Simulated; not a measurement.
# KCd4Si3, PBE: a self-consistent calculation at fixed positions

Program: an electronic-structure code (development build), plane waves with its own PAW datasets. The cell is a known structure type with other elements put in, at an estimated volume. It was generated, and needn't be a real material.

## Input

Lengths are in Å, energies in eV and positions fractional. Keys for the starting density, mixing and convergence are left out.

```yaml
crystal:
  lattice:
    - [4.261443, 0.0, 0.0]
    - [-2.130722, 3.690521, 0.0]
    - [-2.130722, 1.230174, 11.727091]
  atoms:
    - { symbol: K, position: [0.5, 0.5, 0.5] }
    - { symbol: Cd, position: [0.08647, 0.91353, 0.25941] }
    - { symbol: Cd, position: [0.91353, 0.08647, 0.74059] }
    - { symbol: Cd, position: [0.30242, 0.69758, 0.90726] }
    - { symbol: Cd, position: [0.69758, 0.30242, 0.09274] }
    - { symbol: Si, position: [0.231, 0.769, 0.693] }
    - { symbol: Si, position: [0.769, 0.231, 0.307] }
    - { symbol: Si, position: [0.0, 0.0, 0.0] }
kpoints:
  mp_grid: { grid: [5, 5, 2], shift: [0.5, 0.5, 0.5] }
magnetization:
  spin_polarized: false
scf:
  occupations: { method: fermi_dirac }
  lower_state_search: "off"
hamiltonian:
  pseudopotentials: { kind: paw }
  xc: pbe
basis:
  ecutwfc: 420
```

## Result

- Free energy: -36460.6265 eV per cell, -4557.5783 eV per atom (its zero depends on the PAW datasets)
- Energy extrapolated to zero smearing: -36460.5610 eV per cell
- Valence electrons: 101
- k-points at the start of the run: 15
- Spin: not polarised

Electrons near each atom are the smooth valence density's integral over a sphere (radii in Å: K 1.40, Cd 1.40, Si 1.40). The spheres may overlap, only waves up to 11 Å⁻¹ are summed, and the values aren't ionic charges.

| Atom | Electrons |
|---|---|
| K 1 | 7.87 |
| Cd 2 | 18.94 |
| Cd 3 | 18.94 |
| Cd 4 | 18.89 |
| Cd 5 | 18.89 |
| Si 6 | 3.36 |
| Si 7 | 3.36 |
| Si 8 | 3.26 |

Long-wave Fourier components of the smooth valence density, as its integral over the cell times exp(-iG·r), in electrons:

| h k l | d, Å | Re | Im |
|---|---|---|---|
| 0 0 1 | 11.727 | 22.6 | 0.00 |
| 0 0 2 | 5.864 | -15.4 | 0.00 |
| 0 0 3 | 3.909 | -0.76 | 0.00 |
| 0 1 0 | 3.670 | 12.2 | 0.00 |
| 1 0 0 | 3.670 | 12.2 | 0.00 |
| 1 -1 -1 | 3.670 | 12.3 | 0.00 |
| 0 1 1 | 3.612 | -5.51 | 0.00 |
| 1 0 -1 | 3.612 | -5.51 | 0.00 |
| 1 -1 0 | 3.612 | -5.55 | 0.00 |
| 0 1 -1 | 3.403 | 0.48 | 0.00 |
| 1 0 1 | 3.403 | 0.48 | 0.00 |
| 1 -1 -2 | 3.403 | 0.49 | 0.00 |
| 0 1 2 | 3.268 | -56.7 | 0.00 |
| 1 0 -2 | 3.268 | -56.7 | 0.00 |

This state isn't known to be the ground state.
